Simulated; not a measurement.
# Zr2DyGe2, PBE: a self-consistent calculation at fixed positions

Program: an electronic-structure code (development build), plane waves with its own PAW datasets. The cell is a known structure type with other elements put in, then strained and with its atoms displaced. It was generated, and needn't be a real material.

## Input

Lengths are in Å, energies in eV and positions fractional. Keys for the starting density, mixing and convergence are left out.

```yaml
crystal:
  lattice:
    - [0.008606, 3.924233, -0.026477]
    - [3.992762, 0.008606, -0.016445]
    - [2.022606, 2.001713, -5.307966]
  atoms:
    - { symbol: Zr, position: [0.748957, 0.239484, 0.502137] }
    - { symbol: Zr, position: [0.253661, 0.750147, 0.499155] }
    - { symbol: Dy, position: [0.007858, 0.003146, 0.000199] }
    - { symbol: Ge, position: [0.368484, 0.376933, 0.2445] }
    - { symbol: Ge, position: [0.621537, 0.614731, 0.747747] }
kpoints:
  mp_grid: { grid: [5, 5, 4], shift: [0.0, 0.0, 0.5] }
magnetization:
  spin_polarized: false
scf:
  occupations: { method: fermi_dirac }
  lower_state_search: "off"
hamiltonian:
  pseudopotentials: { kind: paw }
  xc: pbe
basis:
  ecutwfc: 420
```

## Result

- Free energy: -27556.4917 eV per cell, -5511.2983 eV per atom (its zero depends on the PAW datasets)
- Energy extrapolated to zero smearing: -27556.1046 eV per cell
- Valence electrons: 72
- k-points at the start of the run: 50
- Spin: not polarised

Electrons near each atom are the smooth valence density's integral over a sphere (radii in Å: Zr 1.40, Dy 1.40, Ge 1.40). The spheres may overlap, only waves up to 11 Å⁻¹ are summed, and the values aren't ionic charges.

| Atom | Electrons |
|---|---|
| Zr 1 | 11.00 |
| Zr 2 | 11.00 |
| Dy 3 | 18.03 |
| Ge 4 | 13.89 |
| Ge 5 | 13.96 |

Long-wave Fourier components of the smooth valence density, as its integral over the cell times exp(-iG·r), in electrons:

| h k l | d, Å | Re | Im |
|---|---|---|---|
| 0 0 1 | 5.286 | -1.79 | 0.06 |
| 0 1 1 | 3.745 | -0.74 | -1.08 |
| 0 1 0 | 3.725 | -0.92 | -0.69 |
| 1 0 1 | 3.695 | -1.07 | -1.61 |
| 1 0 0 | 3.663 | -0.93 | -1.19 |
| 1 1 1 | 2.805 | 19.6 | 0.46 |
| 1 -1 0 | 2.793 | 19.6 | 0.19 |
| 0 1 2 | 2.653 | 24.7 | 0.72 |
| 0 0 2 | 2.643 | 3.66 | -1.00 |
| 1 0 2 | 2.639 | 23.9 | 0.41 |
| 0 1 -1 | 2.631 | 23.1 | -0.20 |
| 1 0 -1 | 2.605 | 24.2 | -0.45 |
| 1 1 2 | 2.493 | 20.0 | -0.65 |
| 1 -1 1 | 2.473 | 21.0 | -0.72 |

This state isn't known to be the ground state.
